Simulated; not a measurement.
# CuBe15S16, r2SCAN: a self-consistent calculation at fixed positions

Program: an electronic-structure code (development build), plane waves with its own PAW datasets. The cell is a crystal's, with a point defect. It was generated, and needn't be a real material.

## Input

Lengths are in Å, energies in eV and positions fractional. Keys for the starting density, mixing and convergence are left out.

```yaml
crystal:
  lattice:
    - [-4.84023825, 4.84023825, 4.84023825]
    - [4.84023825, -4.84023825, 4.84023825]
    - [4.84023825, 4.84023825, -4.84023825]
  atoms:
    - { symbol: Cu, position: [0.0, 0.0, 0.0], spin: 1.0 }
    - { symbol: Be, position: [0.0, 0.25, 0.75] }
    - { symbol: Be, position: [0.0, 0.5, 0.5] }
    - { symbol: Be, position: [0.0, 0.75, 0.25] }
    - { symbol: Be, position: [0.25, 0.0, 0.75] }
    - { symbol: Be, position: [0.25, 0.25, 0.5] }
    - { symbol: Be, position: [0.25, 0.5, 0.25] }
    - { symbol: Be, position: [0.25, 0.75, 0.0] }
    - { symbol: Be, position: [0.5, 0.0, 0.5] }
    - { symbol: Be, position: [0.5, 0.25, 0.25] }
    - { symbol: Be, position: [0.5, 0.5, 0.0] }
    - { symbol: Be, position: [0.5, 0.75, 0.75] }
    - { symbol: Be, position: [0.75, 0.0, 0.25] }
    - { symbol: Be, position: [0.75, 0.25, 0.0] }
    - { symbol: Be, position: [0.75, 0.5, 0.75] }
    - { symbol: Be, position: [0.75, 0.75, 0.5] }
    - { symbol: S, position: [0.261241122, 0.261241122, 0.261241122] }
    - { symbol: S, position: [0.25, 0.5, 0.0] }
    - { symbol: S, position: [0.25, 0.75, 0.75] }
    - { symbol: S, position: [0.25, 0.0, 0.5] }
    - { symbol: S, position: [0.5, 0.25, 0.0] }
    - { symbol: S, position: [0.5, 0.5, 0.75] }
    - { symbol: S, position: [0.5, 0.75, 0.5] }
    - { symbol: S, position: [0.5, 0.0, 0.25] }
    - { symbol: S, position: [0.75, 0.25, 0.75] }
    - { symbol: S, position: [0.75, 0.5, 0.5] }
    - { symbol: S, position: [0.75, 0.75, 0.25] }
    - { symbol: S, position: [0.738758878, 0.0, 0.0] }
    - { symbol: S, position: [0.0, 0.25, 0.5] }
    - { symbol: S, position: [0.0, 0.5, 0.25] }
    - { symbol: S, position: [0.0, 0.738758878, 0.0] }
    - { symbol: S, position: [0.0, 0.0, 0.738758878] }
kpoints:
  mp_grid: { grid: [3, 3, 3], shift: [0.0, 0.0, 0.0] }
magnetization:
  spin_polarized: true
scf:
  occupations: { method: fermi_dirac, width: 0.0279 }
hamiltonian:
  pseudopotentials: { kind: paw }
  xc: r2scan
basis:
  ecutwfc: 500
```

## Result

- Free energy: -22560.5909 eV per cell, -705.0185 eV per atom (its zero depends on the PAW datasets)
- Energy extrapolated to zero smearing: -22560.5856 eV per cell
- Valence electrons: 145
- k-points at the start of the run: 4
- Spin: collinear, with every site's spin moment under 0.01 μB

Electrons near each atom are the smooth valence density's integral over a sphere (radii in Å: Cu 1.40, Be 1.31, S 1.32). The spheres may overlap, only waves up to 11 Å⁻¹ are summed, and the values aren't ionic charges.

| Atom | Electrons |
|---|---|
| Cu 1 | 19.15 |
| Be 2 | 2.45 |
| Be 3 | 2.42 |
| Be 4 | 2.45 |
| Be 5 | 2.45 |
| Be 6 | 2.45 |
| Be 7 | 2.45 |
| Be 8 | 2.45 |
| Be 9 | 2.42 |
| Be 10 | 2.45 |
| Be 11 | 2.42 |
| Be 12 | 2.45 |
| Be 13 | 2.45 |
| Be 14 | 2.45 |
| Be 15 | 2.45 |
| Be 16 | 2.45 |
| S 17 | 5.66 |
| S 18 | 5.62 |
| S 19 | 5.62 |
| S 20 | 5.62 |
| S 21 | 5.62 |
| S 22 | 5.62 |
| S 23 | 5.62 |
| S 24 | 5.62 |
| S 25 | 5.62 |
| S 26 | 5.62 |
| S 27 | 5.62 |
| S 28 | 5.66 |
| S 29 | 5.62 |
| S 30 | 5.62 |
| S 31 | 5.66 |
| S 32 | 5.66 |

Long-wave Fourier components of the smooth valence density, as its integral over the cell times exp(-iG·r), in electrons:

| h k l | d, Å | Re | Im |
|---|---|---|---|
| 0 0 1 | 6.845 | 15.6 | 0.00 |
| 0 1 0 | 6.845 | 15.6 | 0.00 |
| 0 1 -1 | 6.845 | 15.6 | 0.00 |
| 1 0 0 | 6.845 | 15.6 | 0.00 |
| 1 0 -1 | 6.845 | 15.6 | 0.00 |
| 1 -1 0 | 6.845 | 15.6 | 0.00 |
| 1 1 -1 | 4.840 | 14.5 | 0.00 |
| 1 -1 1 | 4.840 | 14.5 | 0.00 |
| 1 -1 -1 | 4.840 | 14.5 | 0.00 |
| 0 1 1 | 3.952 | 14.7 | 0.53 |
| 0 1 -2 | 3.952 | 14.7 | 0.53 |
| 0 2 -1 | 3.952 | 14.7 | -0.53 |
| 1 0 1 | 3.952 | 14.7 | 0.53 |
| 1 0 -2 | 3.952 | 14.7 | 0.53 |

This state isn't known to be the ground state.
